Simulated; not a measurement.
# CuF3, PBE +U: a self-consistent calculation at fixed positions

Program: an electronic-structure code (development build), plane waves with its own PAW datasets. The cell is a known structure type with other elements put in, at an estimated volume. It was generated, and needn't be a real material.

## Input

Lengths are in Å, energies in eV and positions fractional. Keys for the starting density, mixing and convergence are left out.

```yaml
crystal:
  lattice:
    - [3.75287303, 0.0, 0.0]
    - [0.0, 3.75287303, 0.0]
    - [0.0, 0.0, 3.75287303]
  atoms:
    - { symbol: Cu, position: [0.0, 0.0, 0.0], spin: 2.0 }
    - { symbol: F, position: [0.5, 0.0, 0.0] }
    - { symbol: F, position: [0.0, 0.5, 0.0] }
    - { symbol: F, position: [0.0, 0.0, 0.5] }
kpoints:
  mp_grid: { grid: [5, 5, 5], shift: [0.0, 0.0, 0.0] }
magnetization:
  spin_polarized: true
scf:
  occupations: { method: fermi_dirac }
hamiltonian:
  pseudopotentials: { kind: paw }
  xc: pbe
  hubbard:
    projectors: all-electron-ortho-atomic
    sites: [{ species: Cu, l: d, u_eff: 4.96 }]
basis:
  ecutwfc: 420
```

## Result

- Free energy: -9045.3068 eV per cell, -2261.3267 eV per atom (its zero depends on the PAW datasets)
- Energy extrapolated to zero smearing: -9045.2881 eV per cell
- Valence electrons: 40
- k-points at the start of the run: 10
- Spin: collinear
- Total spin moment of the cell: about 1.0 μB

Electrons near each atom are the smooth valence density's integral over a sphere (radii in Å: Cu 1.40, F 0.96). The spheres may overlap, only waves up to 11 Å⁻¹ are summed, and the values aren't ionic charges. The spin moments are the program's own, from other spheres that don't overlap.

| Atom | Electrons | Spin moment, μB |
|---|---|---|
| Cu 1 | 19.67 | 0.68 |
| F 2 | 6.67 | 0.10 |
| F 3 | 6.67 | 0.10 |
| F 4 | 6.67 | 0.10 |

Eigenvalues of the Hubbard occupation matrices (spin up; spin down):

- Cu 1 3d: 0.91 0.91 0.99 0.99 0.99; 0.59 0.59 0.99 0.99 0.99

Long-wave Fourier components of the smooth valence density, as its integral over the cell times exp(-iG·r), in electrons:

| h k l | d, Å | Re | Im |
|---|---|---|---|
| 0 0 1 | 3.753 | 21.4 | 0.00 |
| 0 1 0 | 3.753 | 21.4 | 0.00 |
| 1 0 0 | 3.753 | 21.4 | 0.00 |
| 0 1 1 | 2.654 | 8.38 | 0.00 |
| 0 1 -1 | 2.654 | 8.38 | 0.00 |
| 1 0 1 | 2.654 | 8.38 | 0.00 |
| 1 0 -1 | 2.654 | 8.38 | 0.00 |
| 1 1 0 | 2.654 | 8.38 | 0.00 |
| 1 -1 0 | 2.654 | 8.38 | 0.00 |
| 1 1 1 | 2.167 | -0.88 | 0.00 |
| 1 1 -1 | 2.167 | -0.88 | 0.00 |
| 1 -1 1 | 2.167 | -0.88 | 0.00 |
| 1 -1 -1 | 2.167 | -0.88 | 0.00 |
| 0 0 2 | 1.876 | 21.8 | 0.00 |

This state isn't known to be the ground state.
